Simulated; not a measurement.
# C8P8, r2SCAN: a self-consistent calculation at fixed positions

Program: an electronic-structure code (development build), plane waves with its own PAW datasets. The cell is disordered. It was generated, and needn't be a real material.

## Input

Lengths are in Å, energies in eV and positions fractional. Keys for the starting density, mixing and convergence are left out.

```yaml
crystal:
  lattice:
    - [5.788156, 0.426314, -0.291139]
    - [-0.152448, 7.071332, 0.191777]
    - [0.612978, 0.442958, 6.249283]
  atoms:
    - { symbol: C, position: [0.888386, 0.828857, 0.019017] }
    - { symbol: C, position: [0.734884, 0.048031, 0.643154] }
    - { symbol: C, position: [0.747572, 0.431613, 0.112325] }
    - { symbol: C, position: [0.489437, 0.372106, 0.850503] }
    - { symbol: C, position: [0.887574, 0.638604, 0.329119] }
    - { symbol: C, position: [0.691086, 0.73261, 0.74541] }
    - { symbol: C, position: [0.600097, 0.071454, 0.990402] }
    - { symbol: C, position: [0.599401, 0.179589, 0.322826] }
    - { symbol: P, position: [0.124217, 0.68908, 0.722054] }
    - { symbol: P, position: [0.493646, 0.55866, 0.482576] }
    - { symbol: P, position: [0.307872, 0.138498, 0.633667] }
    - { symbol: P, position: [0.889899, 0.377038, 0.628059] }
    - { symbol: P, position: [0.119903, 0.926769, 0.345718] }
    - { symbol: P, position: [0.438931, 0.746136, 0.081708] }
    - { symbol: P, position: [0.188935, 0.375496, 0.272708] }
    - { symbol: P, position: [0.014476, 0.163252, 0.988525] }
kpoints:
  mp_grid: { grid: [3, 3, 3], shift: [0.0, 0.0, 0.5] }
magnetization:
  spin_polarized: false
scf:
  occupations: { method: cold, width: 0.0931 }
  lower_state_search: "off"
hamiltonian:
  pseudopotentials: { kind: paw }
  xc: r2scan
basis:
  ecutwfc: 500
```

## Result

- Free energy: -8038.6860 eV per cell, -502.4179 eV per atom (its zero depends on the PAW datasets)
- Energy extrapolated to zero smearing: -8038.6870 eV per cell
- Valence electrons: 72
- k-points at the start of the run: 14
- Spin: not polarised

Electrons near each atom are the smooth valence density's integral over a sphere (radii in Å: C 1.06, P 1.39). The spheres may overlap, only waves up to 11 Å⁻¹ are summed, and the values aren't ionic charges.

| Atom | Electrons |
|---|---|
| C 1 | 3.06 |
| C 2 | 3.04 |
| C 3 | 3.01 |
| C 4 | 3.03 |
| C 5 | 3.10 |
| C 6 | 3.06 |
| C 7 | 3.06 |
| C 8 | 3.02 |
| P 9 | 3.95 |
| P 10 | 4.02 |
| P 11 | 3.98 |
| P 12 | 4.00 |
| P 13 | 3.96 |
| P 14 | 3.88 |
| P 15 | 3.98 |
| P 16 | 4.02 |

Long-wave Fourier components of the smooth valence density, as its integral over the cell times exp(-iG·r), in electrons:

| h k l | d, Å | Re | Im |
|---|---|---|---|
| 0 1 0 | 7.036 | -1.37 | -1.62 |
| 0 0 1 | 6.259 | 0.84 | 0.77 |
| 1 0 0 | 5.797 | -0.53 | 6.49 |
| 0 1 1 | 4.908 | 2.99 | 2.42 |
| 1 1 0 | 4.578 | 0.23 | 2.86 |
| 0 1 -1 | 4.475 | 2.93 | -0.98 |
| 1 -1 0 | 4.377 | 1.37 | -3.42 |
| 1 0 1 | 4.359 | -2.68 | 1.49 |
| 1 0 -1 | 4.155 | 0.75 | 5.29 |
| 1 1 1 | 3.881 | -0.63 | -0.73 |
| 1 -1 -1 | 3.624 | 3.55 | 0.66 |
| 1 -1 1 | 3.551 | -1.77 | 3.33 |
| 1 1 -1 | 3.534 | 2.52 | 0.78 |
| 0 2 0 | 3.518 | -2.80 | -2.94 |

This state isn't known to be the ground state.
